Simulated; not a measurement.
# ClH6, r2SCAN: a self-consistent calculation at fixed positions

Program: an electronic-structure code (development build), plane waves with its own PAW datasets. The system is an isolated atom, molecule or cluster in a periodic box.

## Input

Lengths are in Å, energies in eV and positions fractional. Keys for the starting density, mixing and convergence are left out.

```yaml
crystal:
  lattice:
    - [11.923933, 0.0, 0.0]
    - [0.0, 11.094193, 0.0]
    - [0.0, 0.0, 11.37001]
  atoms:
    - { symbol: Cl, position: [0.502502513, 0.50101749, 0.495256726], spin: 1.0 }
    - { symbol: H, position: [0.609140432, 0.496480525, 0.46363204] }
    - { symbol: H, position: [0.47997233, 0.56540449, 0.402751252] }
    - { symbol: H, position: [0.390859568, 0.511955811, 0.533680036] }
    - { symbol: H, position: [0.524203576, 0.435015116, 0.597248748] }
    - { symbol: H, position: [0.520689942, 0.603057189, 0.557799964] }
    - { symbol: H, position: [0.477576773, 0.396942811, 0.432337648] }
kpoints:
  mp_grid: { grid: [1, 1, 1], shift: [0.0, 0.0, 0.0] }
magnetization:
  spin_polarized: true
scf:
  occupations: { method: fermi_dirac, width: 0.0343 }
hamiltonian:
  pseudopotentials: { kind: paw }
  xc: r2scan
basis:
  ecutwfc: 500
```

## Result

- Free energy: -1168.9400 eV per cell, -166.9914 eV per atom (its zero depends on the PAW datasets)
- Energy extrapolated to zero smearing: -1168.9400 eV per cell
- Valence electrons: 13
- k-points at the start of the run: 1
- Spin: collinear
- Total spin moment of the cell: about -1.0 μB

Electrons near each atom are the smooth valence density's integral over a sphere (radii in Å: Cl 1.28, H 0.66). The spheres may overlap, only waves up to 11 Å⁻¹ are summed, and the values aren't ionic charges. The spin moments are the program's own, from other spheres that don't overlap.

| Atom | Electrons | Spin moment, μB |
|---|---|---|
| Cl 1 | 7.62 | -0.06 |
| H 2 | 0.85 | -0.02 |
| H 3 | 0.87 | -0.02 |
| H 4 | 0.77 | -0.03 |
| H 5 | 0.78 | -0.04 |
| H 6 | 0.82 | -0.02 |
| H 7 | 0.78 | -0.03 |

Long-wave Fourier components of the smooth valence density, as its integral over the cell times exp(-iG·r), in electrons:

| h k l | d, Å | Re | Im |
|---|---|---|---|
| 1 0 0 | 11.924 | -12.0 | 0.09 |
| 0 0 1 | 11.370 | -11.8 | -0.23 |
| 0 1 0 | 11.094 | -11.8 | 0.06 |
| 1 0 1 | 8.229 | 10.9 | 0.14 |
| 1 0 -1 | 8.229 | 10.9 | -0.30 |
| 1 1 0 | 8.122 | 10.8 | -0.14 |
| 1 -1 0 | 8.122 | 10.8 | -0.03 |
| 0 1 1 | 7.941 | 10.7 | 0.12 |
| 0 1 -1 | 7.941 | 10.8 | -0.29 |
| 1 1 1 | 6.609 | -9.93 | -0.03 |
| 1 1 -1 | 6.609 | -9.87 | 0.33 |
| 1 -1 1 | 6.609 | -9.97 | -0.22 |
| 1 -1 -1 | 6.609 | -9.82 | 0.23 |
| 2 0 0 | 5.962 | 9.43 | -0.18 |

This state isn't known to be the ground state.
